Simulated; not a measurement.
# Cl6Cs2SrTb, PBE +U: a self-consistent calculation at fixed positions

Program: an electronic-structure code (development build), plane waves with its own PAW datasets. The cell is a known structure type with other elements put in, then strained and with its atoms displaced. It was generated, and needn't be a real material.

## Input

Lengths are in Å, energies in eV and positions fractional. Keys for the starting density, mixing and convergence are left out.

```yaml
crystal:
  lattice:
    - [0.071693, 5.552659, 5.535428]
    - [5.645178, 0.069902, 5.537219]
    - [5.69556, 5.604832, 0.019521]
  atoms:
    - { symbol: Cl, position: [0.745131, 0.25037, 0.254118], spin: 0.0 }
    - { symbol: Cl, position: [0.250896, 0.748435, 0.249048], spin: 0.0 }
    - { symbol: Cl, position: [0.252635, 0.745061, 0.750614], spin: 0.0 }
    - { symbol: Cl, position: [0.756836, 0.245668, 0.749013], spin: 0.0 }
    - { symbol: Cl, position: [0.241511, 0.254823, 0.758862], spin: 0.0 }
    - { symbol: Cl, position: [0.745055, 0.750743, 0.255464], spin: 0.0 }
    - { symbol: Cs, position: [0.253639, 0.249551, 0.250974], spin: 0.0 }
    - { symbol: Cs, position: [0.753317, 0.748533, 0.740938], spin: 0.0 }
    - { symbol: Sr, position: [0.498371, 0.503135, 0.499431], spin: 0.0 }
    - { symbol: Tb, position: [0.999999, 0.997937, 0.001852], spin: 6.0 }
kpoints:
  mp_grid: { grid: [3, 3, 3], shift: [0.5, 0.0, 0.0] }
magnetization:
  spin_polarized: true
scf:
  occupations: { method: fermi_dirac }
hamiltonian:
  pseudopotentials: { kind: paw }
  xc: pbe
  hubbard:
    projectors: all-electron-ortho-atomic
    sites: [{ species: Tb, l: f, u_eff: 7.25 }]
basis:
  ecutwfc: 420
```

## Result

- Free energy: -31327.7929 eV per cell, -3132.7793 eV per atom (its zero depends on the PAW datasets)
- Energy extrapolated to zero smearing: -31327.7928 eV per cell
- Valence electrons: 89
- k-points at the start of the run: 14
- Spin: collinear
- Total spin moment of the cell: about 5.0 μB

Electrons near each atom are the smooth valence density's integral over a sphere (radii in Å: Cl 1.28, Cs 1.40, Sr 1.40, Tb 1.40). The spheres may overlap, only waves up to 11 Å⁻¹ are summed, and the values aren't ionic charges. The spin moments are the program's own, from other spheres that don't overlap.

| Atom | Electrons | Spin moment, μB |
|---|---|---|
| Cl 1 | 6.24 | 0.00 |
| Cl 2 | 6.26 | -0.01 |
| Cl 3 | 6.25 | 0.00 |
| Cl 4 | 6.25 | -0.01 |
| Cl 5 | 6.26 | -0.01 |
| Cl 6 | 6.26 | 0.00 |
| Cs 7 | 6.67 | 0.00 |
| Cs 8 | 6.67 | 0.00 |
| Sr 9 | 8.10 | 0.00 |
| Tb 10 | 16.95 | 4.95 |

Eigenvalues of the Hubbard occupation matrices (spin up; spin down):

- Tb 10 4f: 1.00 1.00 1.00 1.00 1.00 1.00 1.00; 0.00 0.00 0.00 0.00 0.00 0.99 0.99

Long-wave Fourier components of the smooth valence density, as its integral over the cell times exp(-iG·r), in electrons:

| h k l | d, Å | Re | Im |
|---|---|---|---|
| 1 1 1 | 6.490 | 8.98 | 0.07 |
| 0 0 1 | 6.460 | 8.14 | -0.23 |
| 0 1 0 | 6.383 | 8.26 | 0.36 |
| 1 0 0 | 6.381 | 8.63 | -0.08 |
| 0 1 1 | 5.633 | 22.8 | -0.94 |
| 1 0 1 | 5.543 | 22.7 | -0.03 |
| 1 1 0 | 5.527 | 22.7 | 0.22 |
| 1 1 2 | 3.995 | 19.6 | -0.45 |
| 1 2 1 | 3.953 | 19.5 | 0.53 |
| 1 0 -1 | 3.938 | 19.5 | -1.58 |
| 2 1 1 | 3.920 | 19.4 | 0.08 |
| 1 -1 0 | 3.909 | 19.4 | 0.80 |
| 0 1 -1 | 3.907 | 19.3 | -0.08 |
| 1 2 2 | 3.411 | 7.02 | 0.16 |

This state isn't known to be the ground state. An open f shell has many self-consistent states, and a run often ends in a higher one.
